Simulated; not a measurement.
# V2F4, r2SCAN +U: a self-consistent calculation at fixed positions

Program: an electronic-structure code (development build), plane waves with its own PAW datasets. The cell is a known structure type with other elements put in, at an estimated volume. It was generated, and needn't be a real material.

## Input

Lengths are in Å, energies in eV and positions fractional. Keys for the starting density, mixing and convergence are left out.

```yaml
crystal:
  lattice:
    - [4.91028889, 0.0, 0.0]
    - [0.0, 4.91028889, 0.0]
    - [0.0, 0.0, 3.22778664]
  atoms:
    - { symbol: V, position: [0.0, 0.0, 0.0], spin: -2.0 }
    - { symbol: V, position: [0.5, 0.5, 0.5], spin: -1.54 }
    - { symbol: F, position: [0.304, 0.304, 0.0] }
    - { symbol: F, position: [0.696, 0.696, 0.0] }
    - { symbol: F, position: [0.804, 0.196, 0.5] }
    - { symbol: F, position: [0.196, 0.804, 0.5] }
kpoints:
  mp_grid: { grid: [4, 4, 6], shift: [0.5, 0.5, 0.0] }
magnetization:
  spin_polarized: true
scf:
  occupations: { method: fermi_dirac }
  lower_state_search: "off"
hamiltonian:
  pseudopotentials: { kind: paw }
  xc: r2scan
  hubbard:
    projectors: all-electron-ortho-atomic
    sites: [{ species: V, l: d, u_eff: 3.12 }]
basis:
  ecutwfc: 500
```

## Result

- Free energy: -9078.3726 eV per cell, -1513.0621 eV per atom (its zero depends on the PAW datasets)
- Valence electrons: 54
- Spin: collinear
- Total spin moment of the cell: about -6.0 μB

Electrons near each atom are the smooth valence density's integral over a sphere (radii in Å: V 1.40, F 0.96). The spheres may overlap, only waves up to 11 Å⁻¹ are summed, and the values aren't ionic charges. The spin moments are the program's own, from other spheres that don't overlap.

| Atom | Electrons | Spin moment, μB |
|---|---|---|
| V 1 | 12.07 | -2.33 |
| V 2 | 12.07 | -2.33 |
| F 3 | 6.78 | -0.02 |
| F 4 | 6.78 | -0.02 |
| F 5 | 6.78 | -0.02 |
| F 6 | 6.78 | -0.02 |

Long-wave Fourier components of the smooth valence density, as its integral over the cell times exp(-iG·r), in electrons:

| h k l | d, Å | Re | Im |
|---|---|---|---|
| 1 1 0 | 3.472 | 20.8 | 0.00 |
| 1 -1 0 | 3.472 | 20.8 | 0.00 |
| 0 1 1 | 2.697 | 8.63 | 0.00 |
| 0 1 -1 | 2.697 | 8.63 | 0.00 |
| 1 0 1 | 2.697 | 8.63 | 0.00 |
| 1 0 -1 | 2.697 | 8.63 | 0.00 |
| 0 2 0 | 2.455 | -0.64 | 0.00 |
| 2 0 0 | 2.455 | -0.64 | 0.00 |
| 1 1 1 | 2.364 | -16.7 | 0.00 |
| 1 1 -1 | 2.364 | -16.7 | 0.00 |
| 1 -1 1 | 2.364 | 16.7 | 0.00 |
| 1 -1 -1 | 2.364 | 16.7 | 0.00 |
| 1 2 0 | 2.196 | 10.5 | 0.00 |
| 1 -2 0 | 2.196 | -10.5 | 0.00 |

This state isn't known to be the ground state.
